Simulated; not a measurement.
# YGe2Pd2, a composed functional: a self-consistent calculation at fixed positions

Program: an electronic-structure code (development build), plane waves with its own PAW datasets. The cell is a known structure type with other elements put in, then strained and with its atoms displaced. It was generated, and needn't be a real material.

## Input

Lengths are in Å, energies in eV and positions fractional. Keys for the starting density, mixing and convergence are left out.

```yaml
crystal:
  lattice:
    - [0.036244, 4.103421, -0.044708]
    - [3.839681, 0.036244, -0.019257]
    - [1.961915, 2.125442, -5.167243]
  atoms:
    - { symbol: "Y", position: [0.983712, 0.002833, 0.003837] }
    - { symbol: Ge, position: [0.354879, 0.347387, 0.25012] }
    - { symbol: Ge, position: [0.599971, 0.626164, 0.762054] }
    - { symbol: Pd, position: [0.697871, 0.208057, 0.542018] }
    - { symbol: Pd, position: [0.27842, 0.749545, 0.503455] }
kpoints:
  mp_grid: { grid: [5, 5, 4], shift: [0.0, 0.0, 0.5] }
magnetization:
  spin_polarized: false
scf:
  occupations: { method: fermi_dirac, width: 0.0235 }
  lower_state_search: "off"
hamiltonian:
  pseudopotentials: { kind: paw }
  xc:
    exchange: { pbe: { weight: 1.0, kappa: 1.111, mu: 0.2586 } }
    correlation: pbesol
basis:
  ecutwfc: 420
```

## Result

- Free energy: -26564.8717 eV per cell, -5312.9743 eV per atom (its zero depends on the PAW datasets)
- Energy extrapolated to zero smearing: -26564.8697 eV per cell
- Valence electrons: 75
- k-points at the start of the run: 50
- Spin: not polarised

Electrons near each atom are the smooth valence density's integral over a sphere (radii in Å: Y 1.40, Ge 1.40, Pd 1.40). The spheres may overlap, only waves up to 11 Å⁻¹ are summed, and the values aren't ionic charges.

| Atom | Electrons |
|---|---|
| Y 1 | 8.96 |
| Ge 2 | 13.56 |
| Ge 3 | 13.92 |
| Pd 4 | 17.91 |
| Pd 5 | 17.87 |

Long-wave Fourier components of the smooth valence density, as its integral over the cell times exp(-iG·r), in electrons:

| h k l | d, Å | Re | Im |
|---|---|---|---|
| 0 0 1 | 5.134 | -21.1 | 4.12 |
| 1 0 1 | 3.838 | -5.47 | -1.35 |
| 1 0 0 | 3.781 | -15.7 | -2.05 |
| 0 1 1 | 3.607 | -10.8 | -1.02 |
| 0 1 0 | 3.585 | -3.84 | -0.81 |
| 1 1 1 | 2.829 | 1.68 | 2.37 |
| 1 -1 0 | 2.778 | 1.36 | 2.94 |
| 1 0 2 | 2.656 | 16.3 | 1.07 |
| 1 0 -1 | 2.601 | 23.4 | 4.30 |
| 0 0 2 | 2.567 | 5.58 | -4.43 |
| 0 1 2 | 2.567 | 12.2 | 0.14 |
| 0 1 -1 | 2.543 | 12.3 | 0.20 |
| 1 1 2 | 2.501 | 26.2 | -1.00 |
| 1 1 0 | 2.455 | 20.3 | 3.74 |

This state isn't known to be the ground state.
